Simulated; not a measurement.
# DyAu, r2SCAN: a self-consistent calculation at fixed positions

Program: an electronic-structure code (development build), plane waves with its own PAW datasets. The cell is a known structure type with other elements put in, then strained and with its atoms displaced. It was generated, and needn't be a real material.

## Input

Lengths are in Å, energies in eV and positions fractional. Keys for the starting density, mixing and convergence are left out.

```yaml
crystal:
  lattice:
    - [3.615557, 0.038928, 0.009194]
    - [0.038928, 3.725966, 0.066306]
    - [0.009194, 0.066306, 3.547522]
  atoms:
    - { symbol: Dy, position: [0.993757, 0.990355, 0.02001] }
    - { symbol: Au, position: [0.507025, 0.492734, 0.487614] }
kpoints:
  mp_grid: { grid: [5, 5, 5], shift: [0.5, 0.0, 0.0] }
magnetization:
  spin_polarized: true
scf:
  occupations: { method: fermi_dirac, width: 0.022 }
hamiltonian:
  pseudopotentials: { kind: paw }
  xc: r2scan
basis:
  ecutwfc: 500
```

## Result

- Free energy: -23783.5040 eV per cell, -11891.7520 eV per atom (its zero depends on the PAW datasets)
- Energy extrapolated to zero smearing: -23783.5000 eV per cell
- Valence electrons: 39
- k-points at the start of the run: 63
- Spin: collinear
- Total spin moment of the cell: about 4.9 μB

Electrons near each atom are the smooth valence density's integral over a sphere (radii in Å: Dy 1.40, Au 1.40). The spheres may overlap, only waves up to 11 Å⁻¹ are summed, and the values aren't ionic charges. The spin moments are the program's own, from other spheres that don't overlap.

| Atom | Electrons | Spin moment, μB |
|---|---|---|
| Dy 1 | 17.75 | 4.73 |
| Au 2 | 17.92 | 0.01 |

Long-wave Fourier components of the smooth valence density, as its integral over the cell times exp(-iG·r), in electrons:

| h k l | d, Å | Re | Im |
|---|---|---|---|
| 0 1 0 | 3.723 | 0.53 | 0.24 |
| 1 0 0 | 3.615 | 0.54 | 1.16 |
| 0 0 1 | 3.546 | 0.50 | -2.81 |
| 1 1 0 | 2.621 | 21.5 | 1.14 |
| 0 1 1 | 2.616 | 21.4 | 0.53 |
| 1 -1 0 | 2.567 | 21.1 | -1.13 |
| 1 0 1 | 2.537 | 20.8 | -0.62 |
| 1 0 -1 | 2.526 | 20.6 | 0.60 |
| 0 1 -1 | 2.522 | 20.6 | 1.71 |
| 1 1 1 | 2.138 | 1.67 | -0.86 |
| 1 -1 -1 | 2.101 | 1.74 | 2.22 |
| 1 1 -1 | 2.079 | 1.49 | 2.61 |
| 1 -1 1 | 2.058 | 1.62 | -1.23 |
| 0 2 0 | 1.862 | 13.9 | 1.51 |

This state isn't known to be the ground state. An open f shell has many self-consistent states, and a run often ends in a higher one.
